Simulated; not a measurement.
# Na2Al2H8, PBE: a self-consistent calculation at fixed positions

Program: an electronic-structure code (development build), plane waves with its own PAW datasets. The cell is disordered. It was generated, and needn't be a real material.

## Input

Lengths are in Å, energies in eV and positions fractional. Keys for the starting density, mixing and convergence are left out.

```yaml
crystal:
  lattice:
    - [5.443049, -0.723044, -0.592374]
    - [0.166379, 4.589566, 0.453288]
    - [0.993546, -0.011105, 5.375475]
  atoms:
    - { symbol: Na, position: [0.286292, 0.174418, 0.046294] }
    - { symbol: Na, position: [0.27517, 0.729259, 0.585192] }
    - { symbol: Al, position: [0.786101, 0.353638, 0.75275] }
    - { symbol: Al, position: [0.761444, 0.114976, 0.313038] }
    - { symbol: H, position: [0.810688, 0.792718, 0.596926] }
    - { symbol: H, position: [0.937987, 0.805355, 0.137638] }
    - { symbol: H, position: [0.958022, 0.972325, 0.789973] }
    - { symbol: H, position: [0.128659, 0.257101, 0.463201] }
    - { symbol: H, position: [0.492919, 0.392065, 0.368759] }
    - { symbol: H, position: [0.445497, 0.266781, 0.618214] }
    - { symbol: H, position: [0.945183, 0.460091, 0.071059] }
    - { symbol: H, position: [0.632597, 0.865844, 0.795856] }
kpoints:
  mp_grid: { grid: [4, 4, 4], shift: [0.5, 0.0, 0.5] }
magnetization:
  spin_polarized: false
scf:
  occupations: { method: fermi_dirac }
  lower_state_search: "off"
hamiltonian:
  pseudopotentials: { kind: paw }
  xc: pbe
basis:
  ecutwfc: 420
```

## Result

- Free energy: -4167.6606 eV per cell, -347.3050 eV per atom (its zero depends on the PAW datasets)
- Energy extrapolated to zero smearing: -4167.6141 eV per cell
- Valence electrons: 32
- k-points at the start of the run: 32
- Spin: not polarised

Electrons near each atom are the smooth valence density's integral over a sphere (radii in Å: Na 1.40, Al 1.40, H 0.66). The spheres may overlap, only waves up to 11 Å⁻¹ are summed, and the values aren't ionic charges.

| Atom | Electrons |
|---|---|
| Na 1 | 8.30 |
| Na 2 | 8.26 |
| Al 3 | 1.82 |
| Al 4 | 1.83 |
| H 5 | 0.56 |
| H 6 | 0.54 |
| H 7 | 0.56 |
| H 8 | 0.55 |
| H 9 | 0.55 |
| H 10 | 0.57 |
| H 11 | 0.58 |
| H 12 | 0.53 |

Long-wave Fourier components of the smooth valence density, as the integral over the cell of the density times exp(-iG·r), in electrons:

| h k l | d, Å | Re | Im |
|---|---|---|---|
| 1 0 0 | 5.472 | -1.30 | -10.6 |
| 0 0 1 | 5.419 | -0.87 | 2.81 |
| 0 1 0 | 4.561 | 3.04 | -1.38 |
| 1 0 1 | 4.026 | 1.67 | -0.70 |
| 1 -1 0 | 3.718 | 0.21 | -2.75 |
| 1 0 -1 | 3.696 | 0.00 | 0.45 |
| 0 1 1 | 3.695 | -1.98 | -11.1 |
| 1 1 0 | 3.323 | -0.33 | -0.16 |
| 0 1 -1 | 3.315 | 9.58 | -9.76 |
| 1 -1 -1 | 3.111 | 11.4 | -1.57 |
| 1 -1 1 | 3.022 | 6.24 | -9.92 |
| 1 1 1 | 3.016 | -11.9 | 2.79 |
| 2 0 0 | 2.736 | -10.0 | 5.68 |
| 0 0 2 | 2.709 | 7.90 | -9.69 |

This state isn't known to be the ground state.
